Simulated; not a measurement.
# ReP6MgSr2, PBE: a self-consistent calculation at fixed positions

Program: an electronic-structure code (development build), plane waves with its own PAW datasets. The cell is a known structure type with other elements put in, at an estimated volume. It was generated, and needn't be a real material.

## Input

Lengths are in Å, energies in eV and positions fractional. Keys for the starting density, mixing and convergence are left out.

```yaml
crystal:
  lattice:
    - [0.0, 6.413902, 0.0]
    - [6.413902, 0.0, 0.0]
    - [3.206951, 3.206951, -4.561159]
  atoms:
    - { symbol: Re, position: [0.0, 0.0, 0.0] }
    - { symbol: P, position: [0.2466, 0.2466, 0.0] }
    - { symbol: P, position: [0.2466, 0.7534, 0.0] }
    - { symbol: P, position: [0.7534, 0.7534, 0.0] }
    - { symbol: P, position: [0.7534, 0.2466, 0.0] }
    - { symbol: Mg, position: [0.5, 0.5, 0.0] }
    - { symbol: P, position: [0.2471, 0.2471, 0.5058] }
    - { symbol: P, position: [0.7529, 0.7529, 0.4942] }
    - { symbol: Sr, position: [0.75, 0.25, 0.5] }
    - { symbol: Sr, position: [0.25, 0.75, 0.5] }
kpoints:
  mp_grid: { grid: [4, 4, 4], shift: [0.0, 0.0, 0.5] }
magnetization:
  spin_polarized: false
scf:
  occupations: { method: fermi_dirac }
  lower_state_search: "off"
hamiltonian:
  pseudopotentials: { kind: paw }
  xc: pbe
basis:
  ecutwfc: 420
```

## Result

- Free energy: -24414.1381 eV per cell, -2441.4138 eV per atom (its zero depends on the PAW datasets)
- Energy extrapolated to zero smearing: -24414.0055 eV per cell
- Valence electrons: 75
- k-points at the start of the run: 11
- Spin: not polarised

Electrons near each atom are the smooth valence density's integral over a sphere (radii in Å: Re 1.40, P 1.39, Mg 1.40, Sr 1.40). The spheres may overlap, only waves up to 11 Å⁻¹ are summed, and the values aren't ionic charges.

| Atom | Electrons |
|---|---|
| Re 1 | 14.60 |
| P 2 | 4.69 |
| P 3 | 4.69 |
| P 4 | 4.69 |
| P 5 | 4.69 |
| Mg 6 | 10.02 |
| P 7 | 4.67 |
| P 8 | 4.67 |
| Sr 9 | 8.07 |
| Sr 10 | 8.07 |

Long-wave Fourier components of the smooth valence density, as its integral over the cell times exp(-iG·r), in electrons:

| h k l | d, Å | Re | Im |
|---|---|---|---|
| 0 1 0 | 5.247 | 3.82 | 0.00 |
| 0 1 1 | 5.247 | 3.82 | 0.00 |
| 1 0 0 | 5.247 | 3.82 | 0.00 |
| 1 0 1 | 5.247 | 3.82 | 0.00 |
| 0 0 1 | 4.561 | 12.7 | 0.00 |
| 1 1 1 | 4.535 | 12.7 | 0.00 |
| 1 -1 0 | 4.535 | 12.7 | 0.00 |
| 1 1 0 | 3.216 | 22.0 | 0.00 |
| 1 1 2 | 3.216 | 22.0 | 0.00 |
| 1 -1 1 | 3.216 | 22.0 | 0.00 |
| 1 -1 -1 | 3.216 | 22.0 | 0.00 |
| 0 2 1 | 3.207 | 22.0 | 0.00 |
| 2 0 1 | 3.207 | 22.0 | 0.00 |
| 0 1 2 | 2.748 | 0.67 | 0.00 |

This state isn't known to be the ground state.
